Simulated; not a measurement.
# Nb2H4, a composed functional: a self-consistent calculation at fixed positions

Program: an electronic-structure code (development build), plane waves with its own PAW datasets. The cell is strained, with displaced atoms. It was generated, and needn't be a real material.

## Input

Lengths are in Å, energies in eV and positions fractional. Keys for the starting density, mixing and convergence are left out.

```yaml
crystal:
  lattice:
    - [-2.295052, 0.02222, 2.304356]
    - [2.275599, -0.002206, 2.284903]
    - [-0.024427, 4.568222, 0.020014]
  atoms:
    - { symbol: Nb, position: [0.98285, 0.992979, 0.992916] }
    - { symbol: Nb, position: [0.544087, 0.53755, 0.548585] }
    - { symbol: H, position: [0.986603, 0.514516, 0.244841] }
    - { symbol: H, position: [0.524326, 0.941318, 0.764206] }
    - { symbol: H, position: [0.035685, 0.499592, 0.768942] }
    - { symbol: H, position: [0.505986, 0.951354, 0.251386] }
kpoints:
  mp_grid: { grid: [6, 6, 4], shift: [0.0, 0.0, 0.0] }
magnetization:
  spin_polarized: false
scf:
  occupations: { method: fermi_dirac }
  lower_state_search: "off"
hamiltonian:
  pseudopotentials: { kind: paw }
  xc: { exchange: pbe, correlation: lda }
basis:
  ecutwfc: 420
```

## Result

- Free energy: -9261.6038 eV per cell, -1543.6006 eV per atom (its zero depends on the PAW datasets)
- Energy extrapolated to zero smearing: -9261.5644 eV per cell
- Valence electrons: 30
- k-points at the start of the run: 76
- Spin: not polarised

Electrons near each atom are the smooth valence density's integral over a sphere (radii in Å: Nb 1.40, H 0.66). The spheres may overlap, only waves up to 11 Å⁻¹ are summed, and the values aren't ionic charges.

| Atom | Electrons |
|---|---|
| Nb 1 | 11.58 |
| Nb 2 | 11.63 |
| H 3 | 0.76 |
| H 4 | 0.87 |
| H 5 | 0.82 |
| H 6 | 0.76 |

Long-wave Fourier components of the smooth valence density, as its integral over the cell times exp(-iG·r), in electrons:

| h k l | d, Å | Re | Im |
|---|---|---|---|
| 0 0 1 | 4.568 | 0.64 | 3.37 |
| 1 0 0 | 3.252 | 0.22 | 2.93 |
| 0 1 0 | 3.225 | 0.13 | 2.67 |
| 1 0 1 | 2.667 | 10.9 | -2.37 |
| 0 1 -1 | 2.636 | 11.5 | 0.42 |
| 0 1 1 | 2.633 | 10.7 | -2.48 |
| 1 0 -1 | 2.632 | 11.5 | 0.55 |
| 1 1 0 | 2.295 | 6.64 | -1.78 |
| 1 -1 0 | 2.285 | 7.35 | 0.62 |
| 0 0 2 | 2.284 | 6.34 | -2.11 |
| 1 1 1 | 2.058 | 0.91 | 3.66 |
| 1 -1 1 | 2.053 | -0.20 | 1.83 |
| 1 1 -1 | 2.043 | 0.07 | 1.24 |
| 1 -1 -1 | 2.035 | 0.31 | -0.96 |

This state isn't known to be the ground state.
